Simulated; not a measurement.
# Ge2Bi2Ca4, PBE: a self-consistent calculation at fixed positions

Program: an electronic-structure code (development build), plane waves with its own PAW datasets. The cell is a known structure type with other elements put in, at an estimated volume. It was generated, and needn't be a real material.

## Input

Lengths are in Å, energies in eV and positions fractional. Keys for the starting density, mixing and convergence are left out.

```yaml
crystal:
  lattice:
    - [5.101891, 4.118167, 0.0]
    - [5.101891, -4.118167, 0.0]
    - [0.0, 0.0, -6.105486]
  atoms:
    - { symbol: Ge, position: [0.76858, 0.23142, 0.75] }
    - { symbol: Ge, position: [0.23142, 0.76858, 0.25] }
    - { symbol: Bi, position: [0.5, 0.5, 0.0] }
    - { symbol: Bi, position: [0.5, 0.5, 0.5] }
    - { symbol: Ca, position: [0.31534, 0.03424, 0.75] }
    - { symbol: Ca, position: [0.68466, 0.96576, 0.25] }
    - { symbol: Ca, position: [0.03424, 0.31534, 0.25] }
    - { symbol: Ca, position: [0.96576, 0.68466, 0.75] }
kpoints:
  mp_grid: { grid: [3, 3, 3], shift: [0.0, 0.0, 0.5] }
magnetization:
  spin_polarized: false
scf:
  occupations: { method: fermi_dirac }
  lower_state_search: "off"
hamiltonian:
  pseudopotentials: { kind: paw }
  xc: pbe
basis:
  ecutwfc: 420
```

## Result

- Free energy: -40651.9859 eV per cell, -5081.4982 eV per atom (its zero depends on the PAW datasets)
- Energy extrapolated to zero smearing: -40651.9119 eV per cell
- Valence electrons: 98
- k-points at the start of the run: 8
- Spin: not polarised

Electrons near each atom are the smooth valence density's integral over a sphere (radii in Å: Ge 1.40, Bi 1.40, Ca 1.40). The spheres may overlap, only waves up to 11 Å⁻¹ are summed, and the values aren't ionic charges.

| Atom | Electrons |
|---|---|
| Ge 1 | 12.83 |
| Ge 2 | 12.83 |
| Bi 3 | 12.98 |
| Bi 4 | 12.98 |
| Ca 5 | 8.33 |
| Ca 6 | 8.33 |
| Ca 7 | 8.33 |
| Ca 8 | 8.33 |

Long-wave Fourier components of the smooth valence density, as its integral over the cell times exp(-iG·r), in electrons:

| h k l | d, Å | Re | Im |
|---|---|---|---|
| 1 0 0 | 6.409 | -12.9 | 0.00 |
| 0 1 0 | 6.409 | -12.9 | 0.00 |
| 1 1 0 | 5.102 | 29.6 | 0.00 |
| 0 1 1 | 4.421 | 12.9 | 0.00 |
| 0 1 -1 | 4.421 | -12.9 | 0.00 |
| 1 0 1 | 4.421 | -12.9 | 0.00 |
| 1 0 -1 | 4.421 | 12.9 | 0.00 |
| 1 -1 0 | 4.118 | -6.44 | 0.00 |
| 1 -1 1 | 3.414 | 18.9 | 0.00 |
| 1 -1 -1 | 3.414 | -18.9 | 0.00 |
| 2 0 0 | 3.204 | 0.14 | 0.00 |
| 0 2 0 | 3.204 | 0.14 | 0.00 |
| 1 2 0 | 3.144 | -28.6 | 0.00 |
| 2 1 0 | 3.144 | -28.6 | 0.00 |

This state isn't known to be the ground state.
